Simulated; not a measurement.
# Cu3SbS4, PBE +U with spin-orbit coupling: a self-consistent calculation at fixed positions

Program: an electronic-structure code (development build), plane waves with its own PAW datasets. The cell matches entry 9011133 of the Crystallography Open Database, at 1.025 times its volume per atom.

## Input

Lengths are in Å, energies in eV and positions fractional. Keys for the starting density, mixing and convergence are left out.

```yaml
crystal:
  lattice:
    - [-2.71482644, 2.71482644, 5.42158655]
    - [2.71482644, -2.71482644, 5.42158655]
    - [2.71482644, 2.71482644, -5.42158655]
  atoms:
    - { symbol: Cu, position: [0.5, 0.5, 0.0], spin: 1, spin_axis: [0.40865, 0.40865, -0.81609] }
    - { symbol: Cu, position: [0.75, 0.25, 0.5], spin: 1, spin_axis: [0.40865, 0.40865, -0.81609] }
    - { symbol: Cu, position: [0.25, 0.75, 0.5], spin: 1, spin_axis: [0.40865, 0.40865, -0.81609] }
    - { symbol: Sb, position: [0.0, 0.0, 0.0] }
    - { symbol: S, position: [0.387, 0.387, 0.51] }
    - { symbol: S, position: [0.613, 0.123, 0.0] }
    - { symbol: S, position: [0.877, 0.877, 0.49] }
    - { symbol: S, position: [0.123, 0.613, 0.0] }
kpoints:
  mp_grid: { grid: [4, 4, 5], shift: [0.5, 0.5, 0.5] }
magnetization:
  noncollinear: true
  spin_orbit: true
scf:
  occupations: { method: fermi_dirac, width: 0.0443 }
hamiltonian:
  pseudopotentials: { kind: paw_fr }
  xc: pbe
  hubbard:
    projectors: all-electron-ortho-atomic
    sites: [{ species: Cu, l: d, u_eff: 2.11 }]
basis:
  ecutwfc: 420
```

## Result

- Free energy: -29972.9012 eV per cell, -3746.6127 eV per atom (its zero depends on the PAW datasets)
- Energy extrapolated to zero smearing: -29972.9006 eV per cell
- Valence electrons: 96
- k-points at the start of the run: 42
- Spin: spinor wavefunctions, with every site's spin moment under 0.01 μB

Electrons near each atom are the smooth valence density's integral over a sphere (radii in Å: Cu 1.40, Sb 1.40, S 1.32). The spheres may overlap, only waves up to 11 Å⁻¹ are summed, and the values aren't ionic charges.

| Atom | Electrons |
|---|---|
| Cu 1 | 18.57 |
| Cu 2 | 18.77 |
| Cu 3 | 18.77 |
| Sb 4 | 13.15 |
| S 5 | 5.42 |
| S 6 | 5.42 |
| S 7 | 5.42 |
| S 8 | 5.42 |

Eigenvalues of the Hubbard occupation matrices (spin and orbital together):

- Cu 1 3d: 0.98 0.98 0.98 0.98 0.98 0.98 0.98 0.98 0.99 0.99
- Cu 2 3d: 0.96 0.96 0.98 0.98 0.98 0.98 0.99 0.99 0.99 0.99
- Cu 3 3d: 0.96 0.96 0.98 0.98 0.98 0.98 0.99 0.99 0.99 0.99

Long-wave Fourier components of the smooth valence density, as its integral over the cell times exp(-iG·r), in electrons:

| h k l | d, Å | Re | Im |
|---|---|---|---|
| 1 1 -1 | 5.422 | -6.72 | 0.00 |
| 0 1 0 | 4.855 | -5.65 | 0.00 |
| 0 1 -1 | 4.855 | -5.65 | 0.00 |
| 1 0 0 | 4.855 | -5.65 | 0.00 |
| 1 0 -1 | 4.855 | -5.65 | 0.00 |
| 0 0 1 | 3.839 | -5.68 | 0.00 |
| 1 -1 0 | 3.839 | -5.68 | 0.00 |
| 0 2 -1 | 3.133 | 53.6 | -11.2 |
| 1 1 0 | 3.133 | 53.6 | 11.2 |
| 1 1 -2 | 3.133 | 53.6 | 11.2 |
| 2 0 -1 | 3.133 | 53.6 | -11.2 |
| 2 1 -2 | 3.009 | -5.66 | 0.00 |
| 1 2 -2 | 3.009 | -5.66 | 0.00 |
| 1 2 -1 | 3.009 | -5.66 | 0.00 |

This state isn't known to be the ground state.
